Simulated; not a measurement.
# MnK15F16, PBE: a self-consistent calculation at fixed positions

Program: an electronic-structure code (development build), plane waves with its own PAW datasets. The cell is a crystal's, with a point defect. It was generated, and needn't be a real material.

## Input

Lengths are in Å, energies in eV and positions fractional. Keys for the starting density, mixing and convergence are left out.

```yaml
crystal:
  lattice:
    - [-5.32720518, 5.32720518, 5.32720518]
    - [5.32720518, -5.32720518, 5.32720518]
    - [5.32720518, 5.32720518, -5.32720518]
  atoms:
    - { symbol: Mn, position: [0.0, 0.0, 0.0], spin: 5.0 }
    - { symbol: K, position: [0.0, 0.25, 0.75] }
    - { symbol: K, position: [0.0, 0.5, 0.5] }
    - { symbol: K, position: [0.0, 0.75, 0.25] }
    - { symbol: K, position: [0.25, 0.0, 0.75] }
    - { symbol: K, position: [0.25, 0.25, 0.5] }
    - { symbol: K, position: [0.25, 0.5, 0.25] }
    - { symbol: K, position: [0.25, 0.75, 0.0] }
    - { symbol: K, position: [0.5, 0.0, 0.5] }
    - { symbol: K, position: [0.5, 0.25, 0.25] }
    - { symbol: K, position: [0.5, 0.5, 0.0] }
    - { symbol: K, position: [0.5, 0.75, 0.75] }
    - { symbol: K, position: [0.75, 0.0, 0.25] }
    - { symbol: K, position: [0.75, 0.25, 0.0] }
    - { symbol: K, position: [0.75, 0.5, 0.75] }
    - { symbol: K, position: [0.75, 0.75, 0.5] }
    - { symbol: F, position: [0.5, 0.5, 0.5] }
    - { symbol: F, position: [0.5, 0.75, 0.25] }
    - { symbol: F, position: [0.5, 0.0, 0.0] }
    - { symbol: F, position: [0.5, 0.25, 0.75] }
    - { symbol: F, position: [0.75, 0.5, 0.25] }
    - { symbol: F, position: [0.75, 0.75, 0.0] }
    - { symbol: F, position: [0.75, 0.0, 0.75] }
    - { symbol: F, position: [0.75, 0.25, 0.5] }
    - { symbol: F, position: [0.0, 0.5, 0.0] }
    - { symbol: F, position: [0.0, 0.75, 0.75] }
    - { symbol: F, position: [0.0, 0.0, 0.5] }
    - { symbol: F, position: [0.0, 0.25, 0.25] }
    - { symbol: F, position: [0.25, 0.5, 0.75] }
    - { symbol: F, position: [0.25, 0.75, 0.5] }
    - { symbol: F, position: [0.25, 0.0, 0.25] }
    - { symbol: F, position: [0.25, 0.25, 0.0] }
kpoints:
  mp_grid: { grid: [3, 3, 3], shift: [0.0, 0.0, 0.0] }
magnetization:
  spin_polarized: true
scf:
  occupations: { method: fermi_dirac }
hamiltonian:
  pseudopotentials: { kind: paw }
  xc: pbe
basis:
  ecutwfc: 420
total_charge: 1
```

## Result

- Free energy: -39942.2298 eV per cell, -1248.1947 eV per atom (its zero depends on the PAW datasets)
- Energy extrapolated to zero smearing: -39942.2297 eV per cell
- Valence electrons: 261
- k-points at the start of the run: 4
- Spin: collinear

Electrons near each atom are the smooth valence density's integral over a sphere (radii in Å: Mn 1.40, K 1.40, F 0.96). The spheres may overlap, only waves up to 11 Å⁻¹ are summed, and the values aren't ionic charges. The spin moments are the program's own, from other spheres that don't overlap.

| Atom | Electrons | Spin moment, μB |
|---|---|---|
| Mn 1 | 13.27 | 4.60 |
| K 2 | 7.87 | 0.00 |
| K 3 | 7.87 | 0.00 |
| K 4 | 7.87 | 0.00 |
| K 5 | 7.87 | 0.00 |
| K 6 | 7.87 | 0.00 |
| K 7 | 7.87 | 0.00 |
| K 8 | 7.87 | 0.00 |
| K 9 | 7.87 | 0.00 |
| K 10 | 7.87 | 0.00 |
| K 11 | 7.87 | 0.00 |
| K 12 | 7.87 | 0.00 |
| K 13 | 7.87 | 0.00 |
| K 14 | 7.87 | 0.00 |
| K 15 | 7.87 | 0.00 |
| K 16 | 7.87 | 0.00 |
| F 17 | 6.69 | 0.00 |
| F 18 | 6.69 | 0.00 |
| F 19 | 6.69 | 0.00 |
| F 20 | 6.69 | 0.00 |
| F 21 | 6.69 | 0.00 |
| F 22 | 6.65 | 0.02 |
| F 23 | 6.65 | 0.02 |
| F 24 | 6.69 | 0.00 |
| F 25 | 6.69 | 0.00 |
| F 26 | 6.65 | 0.02 |
| F 27 | 6.69 | 0.00 |
| F 28 | 6.65 | 0.02 |
| F 29 | 6.69 | 0.00 |
| F 30 | 6.69 | 0.00 |
| F 31 | 6.65 | 0.02 |
| F 32 | 6.65 | 0.02 |

Long-wave Fourier components of the smooth valence density, as its integral over the cell times exp(-iG·r), in electrons:

| h k l | d, Å | Re | Im |
|---|---|---|---|
| 0 0 1 | 7.534 | 5.56 | 0.00 |
| 0 1 0 | 7.534 | 5.56 | 0.00 |
| 0 1 -1 | 7.534 | 5.56 | 0.00 |
| 1 0 0 | 7.534 | 5.56 | 0.00 |
| 1 0 -1 | 7.534 | 5.56 | 0.00 |
| 1 -1 0 | 7.534 | 5.56 | 0.00 |
| 1 1 -1 | 5.327 | 5.33 | 0.00 |
| 1 -1 1 | 5.327 | 5.33 | 0.00 |
| 1 -1 -1 | 5.327 | 5.33 | 0.00 |
| 0 1 1 | 4.350 | 5.51 | 0.00 |
| 0 1 -2 | 4.350 | 5.51 | 0.00 |
| 0 2 -1 | 4.350 | 5.51 | 0.00 |
| 1 0 1 | 4.350 | 5.51 | 0.00 |
| 1 0 -2 | 4.350 | 5.51 | 0.00 |

This state isn't known to be the ground state.
